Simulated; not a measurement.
# Pt2CdSr2, PBE0: a self-consistent calculation at fixed positions

Program: an electronic-structure code (development build), plane waves with its own PAW datasets. The cell is strained, with displaced atoms. It was generated, and needn't be a real material.

## Input

Lengths are in Å, energies in eV and positions fractional. Keys for the starting density, mixing and convergence are left out.

```yaml
crystal:
  lattice:
    - [-2.277016, 3.003661, 4.671291]
    - [4.563184, -0.009651, 0.010777]
    - [2.264454, 2.982706, -4.663988]
  atoms:
    - { symbol: Pt, position: [0.778256, 0.52703, 0.793582] }
    - { symbol: Pt, position: [0.24622, 0.471473, 0.284988] }
    - { symbol: Cd, position: [0.037201, 0.993764, 0.05657] }
    - { symbol: Sr, position: [0.67566, 0.12312, 0.316366] }
    - { symbol: Sr, position: [0.312829, 0.820173, 0.638956] }
kpoints:
  mp_grid: { grid: [2, 3, 2], shift: [0, 0, 0] }
magnetization:
  spin_polarized: false
scf:
  occupations: { method: methfessel_paxton, width: 0.0309 }
hamiltonian:
  pseudopotentials: { kind: paw }
  xc: pbe0
basis:
  ecutwfc: 420
```

## Result

The hybrid ran on the mesh above. Its free energy and density were then corrected to a 4×5×4 mesh, by adding the change that a PBE run showed between the two meshes.

- Free energy: -40398.0255 eV per cell, -8079.6051 eV per atom (its zero depends on the PAW datasets)
- Valence electrons: 76
- k-points at the start of the run: 8
- Spin: not polarised

Electrons near each atom are the smooth valence density's integral over a sphere (radii in Å: Pt 1.40, Cd 1.40, Sr 1.40). The spheres may overlap, only waves up to 11 Å⁻¹ are summed, and the values aren't ionic charges.

| Atom | Electrons |
|---|---|
| Pt 1 | 16.95 |
| Pt 2 | 17.06 |
| Cd 3 | 18.98 |
| Sr 4 | 8.06 |
| Sr 5 | 8.13 |

Long-wave Fourier components of the smooth valence density, as its integral over the cell times exp(-iG·r), in electrons:

| h k l | d, Å | Re | Im |
|---|---|---|---|
| 1 0 0 | 5.046 | 13.6 | -4.44 |
| 0 0 1 | 5.035 | 9.18 | -7.19 |
| 1 0 -1 | 4.673 | 37.9 | 7.80 |
| 0 1 0 | 4.108 | -4.09 | 1.78 |
| 1 -1 -1 | 4.093 | -6.82 | -4.49 |
| 1 -1 0 | 3.636 | 5.49 | -2.69 |
| 0 1 1 | 3.622 | -1.32 | -6.97 |
| 1 0 1 | 2.993 | -0.10 | 0.95 |
| 0 1 -1 | 2.873 | 18.5 | 5.91 |
| 1 1 0 | 2.870 | 11.4 | -1.26 |
| 2 -1 -1 | 2.867 | 18.9 | -3.45 |
| 1 -1 -2 | 2.855 | 14.1 | 2.34 |
| 2 0 -1 | 2.766 | 24.3 | -1.62 |
| 1 0 -2 | 2.761 | 18.4 | 3.48 |

This state isn't known to be the ground state.
